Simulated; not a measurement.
# YB2Ru3, RPBE with spin-orbit coupling: a self-consistent calculation at fixed positions

Program: an electronic-structure code (development build), plane waves with its own PAW datasets. The cell is strained, with displaced atoms. It was generated, and needn't be a real material.

## Input

Lengths are in Å, energies in eV and positions fractional. Keys for the starting density, mixing and convergence are left out.

```yaml
crystal:
  lattice:
    - [5.399555, -0.040553, -0.037772]
    - [-2.734897, 4.690618, 0.056048]
    - [-0.020868, 0.023706, 2.961165]
  atoms:
    - { symbol: "Y", position: [0.00133, 0.977962, 0.974536] }
    - { symbol: B, position: [0.298571, 0.63209, 0.016247] }
    - { symbol: B, position: [0.644476, 0.316948, 0.988593] }
    - { symbol: Ru, position: [0.510712, 0.009963, 0.496736] }
    - { symbol: Ru, position: [0.489336, 0.467764, 0.488838] }
    - { symbol: Ru, position: [0.003165, 0.510508, 0.461005] }
kpoints:
  mp_grid: { grid: [4, 4, 6], shift: [0.0, 0.5, 0.0] }
magnetization:
  noncollinear: true
  spin_orbit: true
scf:
  occupations: { method: methfessel_paxton, width: 0.0131 }
hamiltonian:
  pseudopotentials: { kind: paw_fr }
  xc: rpbe
basis:
  ecutwfc: 420
```

## Result

- Free energy: -21834.5947 eV per cell, -3639.0991 eV per atom (its zero depends on the PAW datasets)
- Energy extrapolated to zero smearing: -21834.5947 eV per cell
- Valence electrons: 65
- k-points at the start of the run: 48
- Spin: spinor wavefunctions, with every site's spin moment under 0.01 μB

Electrons near each atom are the smooth valence density's integral over a sphere (radii in Å: Y 1.40, B 1.15, Ru 1.40). The spheres may overlap, only waves up to 11 Å⁻¹ are summed, and the values aren't ionic charges.

| Atom | Electrons |
|---|---|
| Y 1 | 9.09 |
| B 2 | 3.35 |
| B 3 | 3.52 |
| Ru 4 | 15.68 |
| Ru 5 | 15.74 |
| Ru 6 | 15.82 |

Long-wave Fourier components of the smooth valence density, as the integral over the cell of the density times exp(-iG·r), in electrons:

| h k l | d, Å | Re | Im |
|---|---|---|---|
| 1 -1 0 | 4.704 | -7.38 | -3.49 |
| 0 1 0 | 4.670 | -7.22 | -1.86 |
| 1 0 0 | 4.644 | -6.98 | -0.68 |
| 0 0 1 | 2.961 | -20.5 | -2.43 |
| 1 -2 0 | 2.714 | -1.68 | 1.72 |
| 2 -1 0 | 2.699 | -2.06 | -0.43 |
| 1 1 0 | 2.680 | -2.33 | 5.59 |
| 1 -1 -1 | 2.529 | 10.9 | -1.49 |
| 0 1 1 | 2.518 | 10.7 | 5.06 |
| 1 0 -1 | 2.501 | 11.6 | 0.55 |
| 1 0 1 | 2.492 | 11.0 | -0.61 |
| 1 -1 1 | 2.483 | 10.9 | 3.00 |
| 0 1 -1 | 2.483 | 10.4 | -1.07 |
| 2 -2 0 | 2.352 | 24.4 | -2.51 |

This state isn't known to be the ground state.
